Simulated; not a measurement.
# Nb4O5FK, PBE: a self-consistent calculation at fixed positions

Program: an electronic-structure code (development build), plane waves with its own PAW datasets. The cell is a slab in vacuum. It was generated, and needn't be a real material.

## Input

Lengths are in Å, energies in eV and positions fractional. Keys for the starting density, mixing and convergence are left out.

```yaml
crystal:
  lattice:
    - [4.016552, 0.0, 0.0]
    - [-0.091802, -8.926797, 0.0]
    - [0.0, 0.0, 17.64407686]
  atoms:
    - { symbol: Nb, position: [0.991495, 0.975433, 0.42696377] }
    - { symbol: Nb, position: [0.484197, 0.870725, 0.50615413] }
    - { symbol: O, position: [0.006268, 0.862523, 0.51109138] }
    - { symbol: Nb, position: [0.530615, 0.173772, 0.46613199] }
    - { symbol: Nb, position: [0.550419, 0.574813, 0.57911448] }
    - { symbol: F, position: [0.509446, 0.386198, 0.50420023] }
    - { symbol: O, position: [0.485445, 0.087761, 0.57051962] }
    - { symbol: O, position: [0.004698, 0.181481, 0.47158027] }
    - { symbol: O, position: [0.454727, 0.687932, 0.46634691] }
    - { symbol: O, position: [0.049979, 0.604275, 0.56226682] }
    - { symbol: K, position: [0.971935, 0.470543, 0.42088552] }
kpoints:
  mp_grid: { grid: [5, 2, 1], shift: [0.5, 0.5, 0.0] }
magnetization:
  spin_polarized: false
scf:
  occupations: { method: fermi_dirac }
hamiltonian:
  pseudopotentials: { kind: paw }
  xc: pbe
basis:
  ecutwfc: 420
```

## Result

- Free energy: -23390.7659 eV per cell, -2126.4333 eV per atom (its zero depends on the PAW datasets)
- Energy extrapolated to zero smearing: -23390.6442 eV per cell
- Valence electrons: 98
- k-points at the start of the run: 5
- Spin: not polarised

Electrons near each atom are the smooth valence density's integral over a sphere (radii in Å: Nb 1.40, O 0.95, F 0.96, K 1.40). The spheres may overlap, only waves up to 11 Å⁻¹ are summed, and the values aren't ionic charges.

| Atom | Electrons |
|---|---|
| Nb 1 | 12.22 |
| Nb 2 | 12.36 |
| O 3 | 5.93 |
| Nb 4 | 11.95 |
| Nb 5 | 11.30 |
| F 6 | 6.77 |
| O 7 | 5.55 |
| O 8 | 5.82 |
| O 9 | 5.76 |
| O 10 | 5.64 |
| K 11 | 7.87 |

Long-wave Fourier components of the smooth valence density, as the integral over the cell of the density times exp(-iG·r), in electrons:

| h k l | d, Å | Re | Im |
|---|---|---|---|
| 0 0 1 | 17.644 | -90.9 | -2.72 |
| 0 1 0 | 8.927 | 6.36 | 4.24 |
| 0 0 2 | 8.822 | 72.1 | 4.88 |
| 0 1 1 | 7.965 | -11.7 | -10.3 |
| 0 1 -1 | 7.965 | -1.90 | 2.72 |
| 0 1 2 | 6.275 | 16.5 | 13.6 |
| 0 1 -2 | 6.275 | -0.62 | -8.38 |
| 0 0 3 | 5.881 | -47.8 | -6.32 |
| 0 1 3 | 4.911 | -19.6 | -13.7 |
| 0 1 -3 | 4.911 | 1.25 | 11.4 |
| 0 2 0 | 4.463 | 11.4 | -7.18 |
| 0 0 4 | 4.411 | 24.4 | 7.19 |
| 0 2 1 | 4.327 | -3.10 | 5.18 |
| 0 2 -1 | 4.327 | -14.7 | 5.89 |

This state isn't known to be the ground state.
